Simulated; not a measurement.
# CsIN3O6F, PBE: a self-consistent calculation at fixed positions

Program: an electronic-structure code (development build), plane waves with its own PAW datasets. The cell is a crystal's, with a point defect. It was generated, and needn't be a real material.

## Input

Lengths are in Å, energies in eV and positions fractional. Keys for the starting density, mixing and convergence are left out.

```yaml
crystal:
  lattice:
    - [5.778057, 0.062005, -0.03031]
    - [0.062005, 5.66544, 0.253576]
    - [-0.03031, 0.253576, 5.895754]
  atoms:
    - { symbol: Cs, position: [0.986978, 0.993646, 0.018471] }
    - { symbol: I, position: [0.499128, 0.507307, 0.50933] }
    - { symbol: "N", position: [0.004027, 0.510198, 0.507708] }
    - { symbol: "N", position: [0.485359, 0.004698, 0.487669] }
    - { symbol: "N", position: [0.500594, 0.510564, 0.960718] }
    - { symbol: O, position: [0.00515, 0.235716, 0.508055] }
    - { symbol: O, position: [0.024775, 0.781652, 0.502105] }
    - { symbol: O, position: [0.504331, 0.98053, 0.245491] }
    - { symbol: O, position: [0.492889, 0.006133, 0.75736] }
    - { symbol: O, position: [0.250025, 0.511874, 0.000651] }
    - { symbol: O, position: [0.738755, 0.503117, 0.999999] }
    - { symbol: F, position: [0.754931, 0.845102, 0.513504] }
kpoints:
  mp_grid: { grid: [3, 3, 3], shift: [0.5, 0.5, 0.5] }
magnetization:
  spin_polarized: false
scf:
  occupations: { method: fermi_dirac }
  lower_state_search: "off"
hamiltonian:
  pseudopotentials: { kind: paw }
  xc: pbe
basis:
  ecutwfc: 420
```

## Result

- Free energy: -18519.4187 eV per cell, -1543.2849 eV per atom (its zero depends on the PAW datasets)
- Energy extrapolated to zero smearing: -18519.2206 eV per cell
- Valence electrons: 84
- k-points at the start of the run: 14
- Spin: not polarised

Electrons near each atom are the smooth valence density's integral over a sphere (radii in Å: Cs 1.40, I 1.40, N 1.02, O 0.95, F 0.96). The spheres may overlap, only waves up to 11 Å⁻¹ are summed, and the values aren't ionic charges.

| Atom | Electrons |
|---|---|
| Cs 1 | 6.70 |
| I 2 | 14.86 |
| N 3 | 4.58 |
| N 4 | 4.69 |
| N 5 | 4.91 |
| O 6 | 5.38 |
| O 7 | 5.45 |
| O 8 | 5.51 |
| O 9 | 5.37 |
| O 10 | 5.45 |
| O 11 | 5.55 |
| F 12 | 6.67 |

Long-wave Fourier components of the smooth valence density, as its integral over the cell times exp(-iG·r), in electrons:

| h k l | d, Å | Re | Im |
|---|---|---|---|
| 0 0 1 | 5.878 | -18.6 | 1.97 |
| 1 0 0 | 5.777 | -12.5 | 5.25 |
| 0 1 0 | 5.648 | -6.91 | 7.47 |
| 0 1 1 | 4.264 | -0.13 | -6.96 |
| 1 0 -1 | 4.145 | 2.78 | -2.72 |
| 1 0 1 | 4.096 | 2.47 | -5.66 |
| 1 1 0 | 4.085 | 1.09 | 2.52 |
| 1 -1 0 | 3.994 | 9.16 | 4.03 |
| 0 1 -1 | 3.905 | -1.53 | -2.26 |
| 1 1 1 | 3.444 | 5.23 | -1.59 |
| 1 -1 -1 | 3.417 | -3.61 | -4.21 |
| 1 1 -1 | 3.271 | 5.69 | -3.12 |
| 1 -1 1 | 3.201 | -2.67 | -1.09 |
| 0 0 2 | 2.939 | 34.4 | -1.47 |

This state isn't known to be the ground state.
